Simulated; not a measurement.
# CeTmH2Ge2Co2, a composed functional: a self-consistent calculation at fixed positions

Program: an electronic-structure code (development build), plane waves with its own PAW datasets. The cell is a crystal's, with a point defect. It was generated, and needn't be a real material.

## Input

Lengths are in Å, energies in eV and positions fractional. Keys for the starting density, mixing and convergence are left out.

```yaml
crystal:
  lattice:
    - [3.934314, -0.002881, 0.007002]
    - [-0.002881, 3.928244, 0.010264]
    - [0.013406, 0.019652, 7.518476]
  atoms:
    - { symbol: Ce, position: [0.298173, 0.263318, 0.690193] }
    - { symbol: Tm, position: [0.786702, 0.71007, 0.326526] }
    - { symbol: H, position: [0.264524, 0.757665, 0.484292] }
    - { symbol: H, position: [0.766512, 0.317512, 0.524701] }
    - { symbol: Ge, position: [0.220548, 0.265466, 0.170731] }
    - { symbol: Ge, position: [0.702091, 0.758583, 0.838154] }
    - { symbol: Co, position: [0.726526, 0.258643, 0.040551] }
    - { symbol: Co, position: [0.218029, 0.755254, 0.996525] }
kpoints:
  mp_grid: { grid: [5, 5, 3], shift: [0.5, 0.0, 0.0] }
magnetization:
  spin_polarized: false
scf:
  occupations: { method: fermi_dirac }
  lower_state_search: standard
hamiltonian:
  pseudopotentials: { kind: paw }
  xc: { exchange: r2scan, correlation: pbe }
total_charge: 2
basis:
  ecutwfc: 500
```

## Result

- Free energy: -38438.1353 eV per cell, -4804.7669 eV per atom (its zero depends on the PAW datasets)
- Energy extrapolated to zero smearing: -38437.9235 eV per cell
- Valence electrons: 97
- k-points at the start of the run: 38
- Spin: not polarised

Electrons near each atom are the smooth valence density's integral over a sphere (radii in Å: Ce 1.40, Tm 1.40, H 0.66, Ge 1.40, Co 1.39). The spheres may overlap, only waves up to 11 Å⁻¹ are summed, and the values aren't ionic charges.

| Atom | Electrons |
|---|---|
| Ce 1 | 9.10 |
| Tm 2 | 20.65 |
| H 3 | 0.64 |
| H 4 | 0.67 |
| Ge 5 | 13.38 |
| Ge 6 | 13.25 |
| Co 7 | 16.91 |
| Co 8 | 16.84 |

Long-wave Fourier components of the smooth valence density, as its integral over the cell times exp(-iG·r), in electrons:

| h k l | d, Å | Re | Im |
|---|---|---|---|
| 0 0 1 | 7.518 | 29.4 | -13.5 |
| 1 0 0 | 3.934 | 1.63 | 11.1 |
| 0 1 0 | 3.928 | -6.14 | 11.0 |
| 0 0 2 | 3.759 | 2.31 | 4.52 |
| 1 0 1 | 3.491 | 4.44 | -14.5 |
| 0 1 1 | 3.489 | 0.14 | 0.15 |
| 1 0 -1 | 3.481 | -6.70 | 3.18 |
| 0 1 -1 | 3.474 | 3.83 | -9.52 |
| 1 -1 0 | 2.782 | 9.57 | -7.41 |
| 1 1 0 | 2.778 | -11.4 | 0.72 |
| 0 1 2 | 2.723 | -34.6 | -4.24 |
| 1 0 2 | 2.723 | -22.8 | -5.48 |
| 1 0 -2 | 2.713 | 22.8 | -6.69 |
| 0 1 -2 | 2.709 | 38.7 | -1.90 |

This state isn't known to be the ground state.
